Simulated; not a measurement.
# W2Al2B2, a composed functional: a self-consistent calculation at fixed positions

Program: an electronic-structure code (development build), plane waves with its own PAW datasets. The cell matches entry 4343329 of the Crystallography Open Database, at 1.041 times its volume per atom.

## Input

Lengths are in Å, energies in eV and positions fractional. Keys for the starting density, mixing and convergence are left out.

```yaml
crystal:
  lattice:
    - [1.62220261, 7.04591059, 0.0]
    - [1.62220261, -7.04591059, 0.0]
    - [0.0, 0.0, -3.14347358]
  atoms:
    - { symbol: W, position: [0.91002, 0.08998, 0.75] }
    - { symbol: W, position: [0.08998, 0.91002, 0.25] }
    - { symbol: Al, position: [0.30058, 0.69942, 0.25] }
    - { symbol: Al, position: [0.69942, 0.30058, 0.75] }
    - { symbol: B, position: [0.4645, 0.5355, 0.25] }
    - { symbol: B, position: [0.5355, 0.4645, 0.75] }
kpoints:
  mp_grid: { grid: [6, 6, 6], shift: [0.0, 0.0, 0.5] }
magnetization:
  spin_polarized: false
scf:
  occupations: { method: fermi_dirac }
  lower_state_search: "off"
hamiltonian:
  pseudopotentials: { kind: paw }
  xc: { exchange: { pbe: 0.15, slater: 0.85 }, correlation: lyp }
basis:
  ecutwfc: 420
```

## Result

- Free energy: -21472.9502 eV per cell, -3578.8250 eV per atom (its zero depends on the PAW datasets)
- Energy extrapolated to zero smearing: -21472.9275 eV per cell
- Valence electrons: 40
- k-points at the start of the run: 39
- Spin: not polarised

Electrons near each atom are the smooth valence density's integral over a sphere (radii in Å: W 1.40, Al 1.40, B 1.15). The spheres may overlap, only waves up to 11 Å⁻¹ are summed, and the values aren't ionic charges.

| Atom | Electrons |
|---|---|
| W 1 | 12.70 |
| W 2 | 12.70 |
| Al 3 | 2.53 |
| Al 4 | 2.53 |
| B 5 | 3.22 |
| B 6 | 3.22 |

Long-wave Fourier components of the smooth valence density, as its integral over the cell times exp(-iG·r), in electrons:

| h k l | d, Å | Re | Im |
|---|---|---|---|
| 1 -1 0 | 7.046 | 11.5 | 0.00 |
| 2 -2 0 | 3.523 | -8.40 | 0.00 |
| 0 1 0 | 3.162 | 9.87 | 0.00 |
| 1 0 0 | 3.162 | 9.87 | 0.00 |
| 1 -1 1 | 2.871 | -11.0 | 0.00 |
| 1 -1 -1 | 2.871 | 11.0 | 0.00 |
| 1 -2 0 | 2.670 | -2.92 | 0.00 |
| 2 -1 0 | 2.670 | -2.92 | 0.00 |
| 3 -3 0 | 2.349 | -9.54 | 0.00 |
| 2 -2 1 | 2.345 | -6.74 | 0.00 |
| 2 -2 -1 | 2.345 | 6.74 | 0.00 |
| 0 1 1 | 2.229 | 5.43 | 0.00 |
| 0 1 -1 | 2.229 | -5.43 | 0.00 |
| 1 0 1 | 2.229 | -5.43 | 0.00 |

This state isn't known to be the ground state.
